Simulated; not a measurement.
# NCu3, a composed functional: a self-consistent calculation at fixed positions

Program: an electronic-structure code (development build), plane waves with its own PAW datasets. The cell is strained, with displaced atoms. It was generated, and needn't be a real material.

## Input

Lengths are in Å, energies in eV and positions fractional. Keys for the starting density, mixing and convergence are left out.

```yaml
crystal:
  lattice:
    - [3.904738, -0.029981, -0.021889]
    - [-0.029981, 3.716609, 0.021591]
    - [-0.021889, 0.021591, 3.832367]
  atoms:
    - { symbol: "N", position: [0.989108, 0.990359, 0.987827] }
    - { symbol: Cu, position: [0.517917, 0.997322, 0.960092] }
    - { symbol: Cu, position: [0.015658, 0.483478, 0.997186] }
    - { symbol: Cu, position: [0.012349, 0.965146, 0.49552] }
kpoints:
  mp_grid: { grid: [5, 5, 5], shift: [0.0, 0.5, 0.5] }
magnetization:
  spin_polarized: false
scf:
  occupations: { method: methfessel_paxton, width: 0.0294 }
  lower_state_search: "off"
hamiltonian:
  pseudopotentials: { kind: paw }
  xc: { exchange: { rpbe: 0.71, b88: 0.29 }, correlation: lyp }
basis:
  ecutwfc: 420
```

## Result

- Free energy: -20279.8861 eV per cell, -5069.9715 eV per atom (its zero depends on the PAW datasets)
- Energy extrapolated to zero smearing: -20279.8861 eV per cell
- Valence electrons: 62
- k-points at the start of the run: 63
- Spin: not polarised

Electrons near each atom are the smooth valence density's integral over a sphere (radii in Å: N 1.02, Cu 1.40). The spheres may overlap, only waves up to 11 Å⁻¹ are summed, and the values aren't ionic charges.

| Atom | Electrons |
|---|---|
| N 1 | 5.16 |
| Cu 2 | 18.92 |
| Cu 3 | 19.25 |
| Cu 4 | 19.02 |

Long-wave Fourier components of the smooth valence density, as its integral over the cell times exp(-iG·r), in electrons:

| h k l | d, Å | Re | Im |
|---|---|---|---|
| 1 0 0 | 3.904 | 20.0 | -0.74 |
| 0 0 1 | 3.832 | 19.4 | 4.10 |
| 0 1 0 | 3.716 | 19.3 | 2.29 |
| 1 0 -1 | 2.750 | -9.94 | 4.82 |
| 1 0 1 | 2.720 | -10.7 | -1.89 |
| 1 -1 0 | 2.713 | -11.0 | 0.56 |
| 0 1 1 | 2.683 | -10.7 | -0.98 |
| 1 1 0 | 2.671 | -10.8 | 3.59 |
| 0 1 -1 | 2.653 | -10.7 | -7.02 |
| 1 -1 -1 | 2.231 | -32.8 | 11.1 |
| 1 -1 1 | 2.198 | -33.5 | 4.22 |
| 1 1 1 | 2.192 | -33.9 | -3.73 |
| 1 1 -1 | 2.191 | -33.4 | 3.05 |
| 2 0 0 | 1.952 | 34.9 | -6.16 |

This state isn't known to be the ground state.
